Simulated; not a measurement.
# Li12Y4Bi8, r2SCAN: a self-consistent calculation at fixed positions

Program: an electronic-structure code (development build), plane waves with its own PAW datasets. The cell is a slab in vacuum. It was generated, and needn't be a real material.

## Input

Lengths are in Å, energies in eV and positions fractional. Keys for the starting density, mixing and convergence are left out.

```yaml
crystal:
  lattice:
    - [6.918052, 0.0, 0.0]
    - [-0.106283, -4.621329, 0.0]
    - [0.0, 0.0, 27.303859]
  atoms:
    - { symbol: Li, position: [0.658067, 0.62636, 0.030092] }
    - { symbol: Li, position: [0.668647, 0.087705, 0.172617] }
    - { symbol: Li, position: [0.667593, 0.597564, 0.316965] }
    - { symbol: Li, position: [0.699382, 0.124636, 0.465837] }
    - { symbol: Li, position: [0.362854, 0.076978, 0.070917] }
    - { symbol: Li, position: [0.332915, 0.619534, 0.221542] }
    - { symbol: Li, position: [0.404093, 0.137939, 0.367415] }
    - { symbol: Li, position: [0.442999, 0.69344, 0.503295] }
    - { symbol: Li, position: [0.49307, 0.595087, 0.129791] }
    - { symbol: Li, position: [0.54822, 0.14452, 0.267045] }
    - { symbol: Li, position: [0.53493, 0.640017, 0.415403] }
    - { symbol: Li, position: [0.553665, 0.15456, 0.556696] }
    - { symbol: "Y", position: [0.006085, 0.597119, 0.121771] }
    - { symbol: "Y", position: [0.011667, 0.100432, 0.270564] }
    - { symbol: "Y", position: [0.045981, 0.657151, 0.416966] }
    - { symbol: "Y", position: [0.089359, 0.162466, 0.557617] }
    - { symbol: Bi, position: [0.24095, 0.61545, 0.012362] }
    - { symbol: Bi, position: [0.25937, 0.122903, 0.169505] }
    - { symbol: Bi, position: [0.271359, 0.584757, 0.313656] }
    - { symbol: Bi, position: [0.322846, 0.110158, 0.464102] }
    - { symbol: Bi, position: [0.778647, 0.041257, 0.07043] }
    - { symbol: Bi, position: [0.806845, 0.649058, 0.218579] }
    - { symbol: Bi, position: [0.790942, 0.080692, 0.366613] }
    - { symbol: Bi, position: [0.853901, 0.580087, 0.510879] }
kpoints:
  mp_grid: { grid: [3, 4, 1], shift: [0.5, 0.0, 0.0] }
magnetization:
  spin_polarized: false
scf:
  occupations: { method: fermi_dirac }
  lower_state_search: "off"
hamiltonian:
  pseudopotentials: { kind: paw }
  xc: r2scan
basis:
  ecutwfc: 500
```

## Result

- Free energy: -117200.1385 eV per cell, -4883.3391 eV per atom (its zero depends on the PAW datasets)
- Energy extrapolated to zero smearing: -117200.0334 eV per cell
- Valence electrons: 200
- k-points at the start of the run: 7
- Spin: not polarised

Electrons near each atom are the smooth valence density's integral over a sphere (radii in Å: Li 1.40, Y 1.40, Bi 1.40). The spheres may overlap, only waves up to 11 Å⁻¹ are summed, and the values aren't ionic charges.

| Atom | Electrons |
|---|---|
| Li 1 | 2.77 |
| Li 2 | 2.81 |
| Li 3 | 2.80 |
| Li 4 | 2.90 |
| Li 5 | 2.67 |
| Li 6 | 2.84 |
| Li 7 | 2.83 |
| Li 8 | 2.91 |
| Li 9 | 2.56 |
| Li 10 | 2.54 |
| Li 11 | 2.62 |
| Li 12 | 2.46 |
| Y 13 | 8.82 |
| Y 14 | 8.86 |
| Y 15 | 8.83 |
| Y 16 | 8.78 |
| Bi 17 | 12.79 |
| Bi 18 | 13.10 |
| Bi 19 | 13.12 |
| Bi 20 | 13.18 |
| Bi 21 | 13.04 |
| Bi 22 | 13.14 |
| Bi 23 | 13.14 |
| Bi 24 | 13.13 |

Long-wave Fourier components of the smooth valence density, as its integral over the cell times exp(-iG·r), in electrons:

| h k l | d, Å | Re | Im |
|---|---|---|---|
| 0 0 1 | 27.304 | -24.9 | -101 |
| 0 0 2 | 13.652 | 25.7 | -9.97 |
| 0 0 3 | 9.101 | -16.4 | -16.1 |
| 1 0 0 | 6.916 | 22.9 | -6.72 |
| 0 0 4 | 6.826 | 19.0 | -13.9 |
| 1 0 1 | 6.705 | -4.92 | -12.8 |
| 1 0 -1 | 6.705 | -5.58 | 6.99 |
| 1 0 2 | 6.170 | 3.05 | -11.2 |
| 1 0 -2 | 6.170 | -1.83 | 2.88 |
| 1 0 3 | 5.507 | -1.28 | 1.52 |
| 1 0 -3 | 5.507 | -10.2 | -8.99 |
| 0 0 5 | 5.461 | -4.23 | -0.82 |
| 1 0 4 | 4.858 | 8.85 | -13.5 |
| 1 0 -4 | 4.858 | -9.03 | 0.37 |

This state isn't known to be the ground state.
